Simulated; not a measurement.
# Ga2Ru6Y6, PBEsol: a self-consistent calculation at fixed positions

Program: an electronic-structure code (development build), plane waves with its own PAW datasets. The cell is a known structure type with other elements put in, at an estimated volume. It was generated, and needn't be a real material.

## Input

Lengths are in Å, energies in eV and positions fractional. Keys for the starting density, mixing and convergence are left out.

```yaml
crystal:
  lattice:
    - [4.153364, 0.0, 0.0]
    - [2.076682, -5.123293, 0.0]
    - [0.0, 0.0, -13.185764]
  atoms:
    - { symbol: Ga, position: [0.0, 0.0, 0.0] }
    - { symbol: Ga, position: [0.0, 0.0, 0.5] }
    - { symbol: Ru, position: [0.6912, 0.6176, 0.75] }
    - { symbol: Ru, position: [0.3088, 0.3824, 0.25] }
    - { symbol: "Y", position: [0.0017, 0.9966, 0.75] }
    - { symbol: "Y", position: [0.9983, 0.0034, 0.25] }
    - { symbol: Ru, position: [0.5714, 0.8572, 0.9114] }
    - { symbol: Ru, position: [0.4286, 0.1428, 0.4114] }
    - { symbol: Ru, position: [0.4286, 0.1428, 0.0886] }
    - { symbol: Ru, position: [0.5714, 0.8572, 0.5886] }
    - { symbol: "Y", position: [0.289, 0.422, 0.8959] }
    - { symbol: "Y", position: [0.711, 0.578, 0.3959] }
    - { symbol: "Y", position: [0.711, 0.578, 0.1041] }
    - { symbol: "Y", position: [0.289, 0.422, 0.6041] }
kpoints:
  mp_grid: { grid: [5, 4, 2], shift: [0.5, 0.0, 0.5] }
magnetization:
  spin_polarized: false
scf:
  occupations: { method: fermi_dirac }
  lower_state_search: "off"
hamiltonian:
  pseudopotentials: { kind: paw }
  xc: pbesol
basis:
  ecutwfc: 420
```

## Result

- Free energy: -65161.2557 eV per cell, -4654.3754 eV per atom (its zero depends on the PAW datasets)
- Energy extrapolated to zero smearing: -65161.0655 eV per cell
- Valence electrons: 188
- k-points at the start of the run: 11
- Spin: not polarised

Electrons near each atom are the smooth valence density's integral over a sphere (radii in Å: Ga 1.40, Ru 1.40, Y 1.40). The spheres may overlap, only waves up to 11 Å⁻¹ are summed, and the values aren't ionic charges.

| Atom | Electrons |
|---|---|
| Ga 1 | 12.46 |
| Ga 2 | 12.46 |
| Ru 3 | 15.35 |
| Ru 4 | 15.35 |
| Y 5 | 8.98 |
| Y 6 | 8.98 |
| Ru 7 | 15.39 |
| Ru 8 | 15.39 |
| Ru 9 | 15.39 |
| Ru 10 | 15.39 |
| Y 11 | 8.96 |
| Y 12 | 8.96 |
| Y 13 | 8.96 |
| Y 14 | 8.96 |

Long-wave Fourier components of the smooth valence density, as its integral over the cell times exp(-iG·r), in electrons:

| h k l | d, Å | Re | Im |
|---|---|---|---|
| 0 0 2 | 6.593 | 11.6 | 0.00 |
| 0 1 0 | 5.123 | 23.6 | 0.00 |
| 0 1 1 | 4.776 | -30.4 | 0.00 |
| 0 1 -1 | 4.776 | 30.4 | 0.00 |
| 0 1 2 | 4.045 | 31.6 | 0.00 |
| 0 1 -2 | 4.045 | 31.6 | 0.00 |
| 1 0 0 | 3.849 | -23.2 | 0.00 |
| 1 1 0 | 3.849 | -23.1 | 0.00 |
| 1 0 1 | 3.695 | -16.2 | 0.00 |
| 1 0 -1 | 3.695 | 16.2 | 0.00 |
| 1 1 1 | 3.695 | 16.2 | 0.00 |
| 1 1 -1 | 3.695 | -16.2 | 0.00 |
| 0 1 3 | 3.336 | -8.24 | 0.00 |
| 0 1 -3 | 3.336 | 8.24 | 0.00 |

This state isn't known to be the ground state.
